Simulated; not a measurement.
# P2SrIr2, a composed functional: a self-consistent calculation at fixed positions

Program: an electronic-structure code (development build), plane waves with its own PAW datasets. The cell is a known structure type with other elements put in, at an estimated volume. It was generated, and needn't be a real material.

## Input

Lengths are in Å, energies in eV and positions fractional. Keys for the starting density, mixing and convergence are left out.

```yaml
crystal:
  lattice:
    - [0.0, 4.100906, 0.0]
    - [4.100906, 0.0, 0.0]
    - [2.050453, 2.050453, -5.661243]
  atoms:
    - { symbol: P, position: [0.375, 0.375, 0.25] }
    - { symbol: P, position: [0.625, 0.625, 0.75] }
    - { symbol: Sr, position: [0.0, 0.0, 0.0] }
    - { symbol: Ir, position: [0.75, 0.25, 0.5] }
    - { symbol: Ir, position: [0.25, 0.75, 0.5] }
kpoints:
  mp_grid: { grid: [5, 5, 3], shift: [0.0, 0.0, 0.0] }
magnetization:
  spin_polarized: false
scf:
  occupations: { method: fermi_dirac }
  lower_state_search: "off"
hamiltonian:
  pseudopotentials: { kind: paw }
  xc: { exchange: { slater: 0.67, rpbe: 0.33 }, correlation: pbesol }
basis:
  ecutwfc: 420
```

## Result

- Free energy: -28344.8136 eV per cell, -5668.9627 eV per atom (its zero depends on the PAW datasets)
- Energy extrapolated to zero smearing: -28344.7645 eV per cell
- Valence electrons: 54
- k-points at the start of the run: 24
- Spin: not polarised

Electrons near each atom are the smooth valence density's integral over a sphere (radii in Å: P 1.39, Sr 1.40, Ir 1.40). The spheres may overlap, only waves up to 11 Å⁻¹ are summed, and the values aren't ionic charges.

| Atom | Electrons |
|---|---|
| P 1 | 4.70 |
| P 2 | 4.70 |
| Sr 3 | 8.07 |
| Ir 4 | 16.00 |
| Ir 5 | 16.00 |

Long-wave Fourier components of the smooth valence density, as the integral over the cell of the density times exp(-iG·r), in electrons:

| h k l | d, Å | Re | Im |
|---|---|---|---|
| 0 0 1 | 5.661 | -21.3 | 0.00 |
| 0 1 0 | 3.856 | 2.22 | 0.00 |
| 0 1 1 | 3.856 | 2.23 | 0.00 |
| 1 0 0 | 3.856 | 2.22 | 0.00 |
| 1 0 1 | 3.856 | 2.23 | 0.00 |
| 1 1 1 | 2.900 | -11.6 | 0.00 |
| 1 -1 0 | 2.900 | -11.6 | 0.00 |
| 0 0 2 | 2.831 | 19.8 | 0.00 |
| 0 1 2 | 2.777 | 6.11 | 0.00 |
| 0 1 -1 | 2.777 | 6.11 | 0.00 |
| 1 0 2 | 2.777 | 6.11 | 0.00 |
| 1 0 -1 | 2.777 | 6.11 | 0.00 |
| 1 1 0 | 2.581 | 20.5 | 0.00 |
| 1 1 2 | 2.581 | 20.5 | 0.00 |

This state isn't known to be the ground state.
